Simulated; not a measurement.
# Br2Yb2O2, a composed functional: a self-consistent calculation at fixed positions

Program: an electronic-structure code (development build), plane waves with its own PAW datasets. The cell matches entry 1542172 of the Crystallography Open Database, at 0.980 times its volume per atom.

## Input

Lengths are in Å, energies in eV and positions fractional. Keys for the starting density, mixing and convergence are left out.

```yaml
crystal:
  lattice:
    - [3.759717, 0.0, 0.0]
    - [0.0, 3.759717, 0.0]
    - [0.0, 0.0, 8.254152]
  atoms:
    - { symbol: Br, position: [0.0, 0.5, 0.67] }
    - { symbol: Br, position: [0.5, 0.0, 0.33] }
    - { symbol: Yb, position: [0.0, 0.5, 0.133], spin: 1.0 }
    - { symbol: Yb, position: [0.5, 0.0, 0.867], spin: 1.0 }
    - { symbol: O, position: [0.0, 0.0, 0.0] }
    - { symbol: O, position: [0.5, 0.5, 0.0] }
kpoints:
  mp_grid: { grid: [5, 5, 2], shift: [0, 0, 0] }
magnetization:
  spin_polarized: true
scf:
  occupations: { method: fermi_dirac }
hamiltonian:
  pseudopotentials: { kind: paw }
  xc:
    exchange: pbe
    correlation: pbe
    exx: { coeff: 0.325, omega: 0.29 }
basis:
  ecutwfc: 420
```

## Result

- Free energy: -34304.8150 eV per cell, -5717.4692 eV per atom (its zero depends on the PAW datasets)
- Energy extrapolated to zero smearing: -34304.8150 eV per cell
- Valence electrons: 74
- k-points at the start of the run: 12
- Spin: collinear
- Total spin moment of the cell: about 2.0 μB

Electrons near each atom are the smooth valence density's integral over a sphere (radii in Å: Br 1.40, Yb 1.40, O 0.95). The spheres may overlap, only waves up to 11 Å⁻¹ are summed, and the values aren't ionic charges. The spin moments are the program's own, from other spheres that don't overlap.

| Atom | Electrons | Spin moment, μB |
|---|---|---|
| Br 1 | 6.15 | 0.00 |
| Br 2 | 6.15 | 0.00 |
| Yb 3 | 22.06 | 0.99 |
| Yb 4 | 22.06 | 0.99 |
| O 5 | 5.87 | 0.01 |
| O 6 | 5.87 | 0.01 |

Long-wave Fourier components of the smooth valence density, as its integral over the cell times exp(-iG·r), in electrons:

| h k l | d, Å | Re | Im |
|---|---|---|---|
| 0 0 1 | 8.254 | 35.7 | 0.00 |
| 0 0 2 | 4.127 | 2.21 | 0.00 |
| 0 1 1 | 3.421 | 0.00 | 19.5 |
| 0 1 -1 | 3.421 | 0.00 | -19.5 |
| 1 0 1 | 3.421 | 0.00 | -19.5 |
| 1 0 -1 | 3.421 | 0.00 | 19.5 |
| 0 1 2 | 2.779 | 0.00 | 35.0 |
| 0 1 -2 | 2.779 | 0.00 | -35.0 |
| 1 0 2 | 2.779 | 0.00 | -35.0 |
| 1 0 -2 | 2.779 | 0.00 | 35.0 |
| 0 0 3 | 2.751 | -11.5 | 0.00 |
| 1 1 0 | 2.659 | -26.0 | 0.00 |
| 1 -1 0 | 2.659 | -26.0 | 0.00 |
| 1 1 1 | 2.530 | -9.53 | 0.00 |

This state isn't known to be the ground state.
